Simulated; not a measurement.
# La2Ge2S8K2, a composed functional: a self-consistent calculation at fixed positions

Program: an electronic-structure code (development build), plane waves with its own PAW datasets. The cell is a known structure type with other elements put in, at an estimated volume. It was generated, and needn't be a real material.

## Input

Lengths are in Å, energies in eV and positions fractional. Keys for the starting density, mixing and convergence are left out.

```yaml
crystal:
  lattice:
    - [6.621675, 0.0, 0.0]
    - [0.0, 6.799726, 0.0]
    - [-2.725529, 0.0, 8.392295]
  atoms:
    - { symbol: La, position: [0.22959, 0.13737, 0.55137] }
    - { symbol: La, position: [0.77041, 0.63737, 0.44863] }
    - { symbol: Ge, position: [0.2207, 0.6024, 0.32269] }
    - { symbol: Ge, position: [0.7793, 0.1024, 0.67731] }
    - { symbol: S, position: [0.0145, 0.872, 0.2949] }
    - { symbol: S, position: [0.9855, 0.372, 0.7051] }
    - { symbol: S, position: [0.0279, 0.8633, 0.7226] }
    - { symbol: S, position: [0.9721, 0.3633, 0.2774] }
    - { symbol: S, position: [0.5793, 0.101, 0.8377] }
    - { symbol: S, position: [0.4207, 0.601, 0.1623] }
    - { symbol: S, position: [0.5685, 0.0412, 0.4259] }
    - { symbol: S, position: [0.4315, 0.5412, 0.5741] }
    - { symbol: K, position: [0.2665, 0.117, 0.0638] }
    - { symbol: K, position: [0.7335, 0.617, 0.9362] }
kpoints:
  mp_grid: { grid: [3, 3, 2], shift: [0.5, 0.5, 0.5] }
magnetization:
  spin_polarized: false
scf:
  occupations: { method: fermi_dirac, width: 0.0724 }
  lower_state_search: "off"
hamiltonian:
  pseudopotentials: { kind: paw }
  xc:
    exchange: { pbe: { weight: 1.0, kappa: 1.247, mu: 0.1442 } }
    correlation: pbesol
basis:
  ecutwfc: 420
```

## Result

- Free energy: -31094.4032 eV per cell, -2221.0288 eV per atom (its zero depends on the PAW datasets)
- Energy extrapolated to zero smearing: -31094.4032 eV per cell
- Valence electrons: 116
- k-points at the start of the run: 6
- Spin: not polarised

Electrons near each atom are the smooth valence density's integral over a sphere (radii in Å: La 1.40, Ge 1.40, S 1.32, K 1.40). The spheres may overlap, only waves up to 11 Å⁻¹ are summed, and the values aren't ionic charges.

| Atom | Electrons |
|---|---|
| La 1 | 8.19 |
| La 2 | 8.19 |
| Ge 3 | 13.34 |
| Ge 4 | 13.34 |
| S 5 | 5.38 |
| S 6 | 5.38 |
| S 7 | 5.36 |
| S 8 | 5.36 |
| S 9 | 5.35 |
| S 10 | 5.35 |
| S 11 | 5.36 |
| S 12 | 5.36 |
| K 13 | 7.80 |
| K 14 | 7.80 |

Long-wave Fourier components of the smooth valence density, as its integral over the cell times exp(-iG·r), in electrons:

| h k l | d, Å | Re | Im |
|---|---|---|---|
| 0 0 1 | 8.392 | -23.4 | 0.00 |
| 1 0 0 | 6.298 | 7.07 | 0.00 |
| 1 0 -1 | 6.006 | 17.6 | 0.00 |
| 0 1 1 | 5.283 | 16.0 | 18.4 |
| 0 1 -1 | 5.283 | -16.0 | -18.4 |
| 1 1 0 | 4.620 | -0.48 | 4.81 |
| 1 -1 0 | 4.620 | 0.48 | 4.81 |
| 1 1 -1 | 4.502 | -4.17 | -11.5 |
| 1 -1 -1 | 4.502 | 4.17 | -11.5 |
| 1 0 1 | 4.424 | -27.6 | 0.00 |
| 0 0 2 | 4.196 | -8.07 | 0.00 |
| 1 0 -2 | 4.130 | -12.1 | 0.00 |
| 1 1 1 | 3.708 | -4.85 | -7.90 |
| 1 -1 1 | 3.708 | 4.85 | -7.90 |

This state isn't known to be the ground state.
